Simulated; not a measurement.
# Pd3YbB, PBE +U: a self-consistent calculation at fixed positions

Program: an electronic-structure code (development build), plane waves with its own PAW datasets. The cell matches entry 1511301 of the Crystallography Open Database, at 1.046 times its volume per atom.

## Input

Lengths are in Å, energies in eV and positions fractional. Keys for the starting density, mixing and convergence are left out.

```yaml
crystal:
  lattice:
    - [4.14948541, 0.0, 0.0]
    - [0.0, 4.14948541, 0.0]
    - [0.0, 0.0, 4.14948541]
  atoms:
    - { symbol: Pd, position: [0.0, 0.5, 0.5] }
    - { symbol: Pd, position: [0.5, 0.0, 0.5] }
    - { symbol: Pd, position: [0.5, 0.5, 0.0] }
    - { symbol: Yb, position: [0.0, 0.0, 0.0] }
    - { symbol: B, position: [0.5, 0.5, 0.5] }
kpoints:
  mp_grid: { grid: [4, 4, 4], shift: [0.0, 0.0, 0.0] }
magnetization:
  spin_polarized: true
scf:
  occupations: { method: fermi_dirac }
hamiltonian:
  pseudopotentials: { kind: paw }
  xc: pbe
  hubbard:
    projectors: all-electron-ortho-atomic
    sites: [{ species: Yb, l: f, u_eff: 2.9 }]
basis:
  ecutwfc: 420
```

## Result

- Free energy: -34871.5291 eV per cell, -6974.3058 eV per atom (its zero depends on the PAW datasets)
- Energy extrapolated to zero smearing: -34871.4439 eV per cell
- Valence electrons: 81
- k-points at the start of the run: 36 (the crystal's symmetry wasn't imposed)
- Spin: collinear, with every site's spin moment under 0.01 μB

Electrons near each atom are the smooth valence density's integral over a sphere (radii in Å: Pd 1.40, Yb 1.40, B 1.15). The spheres may overlap, only waves up to 11 Å⁻¹ are summed, and the values aren't ionic charges.

| Atom | Electrons |
|---|---|
| Pd 1 | 17.64 |
| Pd 2 | 17.64 |
| Pd 3 | 17.64 |
| Yb 4 | 22.26 |
| B 5 | 3.43 |

Eigenvalues of the Hubbard occupation matrices (spin up; spin down):

- Yb 4 4f: 0.98 0.98 0.98 0.99 0.99 0.99 1.00; 0.98 0.98 0.98 0.99 0.99 0.99 1.00

Long-wave Fourier components of the smooth valence density, as its integral over the cell times exp(-iG·r), in electrons:

| h k l | d, Å | Re | Im |
|---|---|---|---|
| 0 0 1 | 4.149 | 3.14 | 0.00 |
| 0 1 0 | 4.149 | 3.14 | 0.00 |
| 1 0 0 | 4.149 | 3.14 | 0.00 |
| 0 1 1 | 2.934 | 6.14 | 0.00 |
| 0 1 -1 | 2.934 | 6.14 | 0.00 |
| 1 0 1 | 2.934 | 6.14 | 0.00 |
| 1 0 -1 | 2.934 | 6.14 | 0.00 |
| 1 1 0 | 2.934 | 6.14 | 0.00 |
| 1 -1 0 | 2.934 | 6.14 | 0.00 |
| 1 1 1 | 2.396 | 41.3 | 0.00 |
| 1 1 -1 | 2.396 | 41.3 | 0.00 |
| 1 -1 1 | 2.396 | 41.3 | 0.00 |
| 1 -1 -1 | 2.396 | 41.3 | 0.00 |
| 0 0 2 | 2.075 | 36.3 | 0.00 |

This state isn't known to be the ground state.
